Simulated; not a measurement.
# AsTlS4, PBE: a self-consistent calculation at fixed positions

Program: an electronic-structure code (development build), plane waves with its own PAW datasets. The cell is a known structure type with other elements put in, at an estimated volume. It was generated, and needn't be a real material.

## Input

Lengths are in Å, energies in eV and positions fractional. Keys for the starting density, mixing and convergence are left out.

```yaml
crystal:
  lattice:
    - [0.0, 5.885086, 0.0]
    - [5.885086, 0.0, 0.0]
    - [2.942543, 2.942543, -4.485761]
  atoms:
    - { symbol: As, position: [0.0, 0.0, 0.0] }
    - { symbol: Tl, position: [0.75, 0.25, 0.5] }
    - { symbol: S, position: [0.4, 0.3, 0.72] }
    - { symbol: S, position: [0.7, 0.12, 0.28] }
    - { symbol: S, position: [0.88, 0.98, 0.72] }
    - { symbol: S, position: [0.02, 0.6, 0.28] }
kpoints:
  mp_grid: { grid: [4, 4, 4], shift: [0.0, 0.0, 0.5] }
magnetization:
  spin_polarized: false
scf:
  occupations: { method: fermi_dirac }
  lower_state_search: "off"
hamiltonian:
  pseudopotentials: { kind: paw }
  xc: pbe
basis:
  ecutwfc: 420
```

## Result

- Free energy: -19895.2540 eV per cell, -3315.8757 eV per atom (its zero depends on the PAW datasets)
- Energy extrapolated to zero smearing: -19895.2539 eV per cell
- Valence electrons: 52
- k-points at the start of the run: 12
- Spin: not polarised

Electrons near each atom are the smooth valence density's integral over a sphere (radii in Å: As 1.40, Tl 1.40, S 1.32). The spheres may overlap, only waves up to 11 Å⁻¹ are summed, and the values aren't ionic charges.

| Atom | Electrons |
|---|---|
| As 1 | 14.55 |
| Tl 2 | 13.38 |
| S 3 | 5.98 |
| S 4 | 5.98 |
| S 5 | 5.98 |
| S 6 | 5.98 |

Long-wave Fourier components of the smooth valence density, as its integral over the cell times exp(-iG·r), in electrons:

| h k l | d, Å | Re | Im |
|---|---|---|---|
| 0 1 0 | 4.921 | 15.1 | -13.8 |
| 0 1 1 | 4.921 | 15.1 | 13.8 |
| 1 0 0 | 4.921 | 15.1 | 13.8 |
| 1 0 1 | 4.921 | 15.1 | -13.8 |
| 0 0 1 | 4.486 | -0.39 | 0.00 |
| 1 1 1 | 4.161 | 2.24 | 0.00 |
| 1 -1 0 | 4.161 | 2.24 | 0.00 |
| 1 1 0 | 3.051 | 17.0 | 9.07 |
| 1 1 2 | 3.051 | 17.0 | -9.07 |
| 1 -1 1 | 3.051 | 17.0 | 9.07 |
| 1 -1 -1 | 3.051 | 17.0 | -9.07 |
| 0 2 1 | 2.942 | 9.30 | 0.00 |
| 2 0 1 | 2.942 | 9.30 | 0.00 |
| 0 1 2 | 2.666 | 7.29 | -4.61 |

This state isn't known to be the ground state.
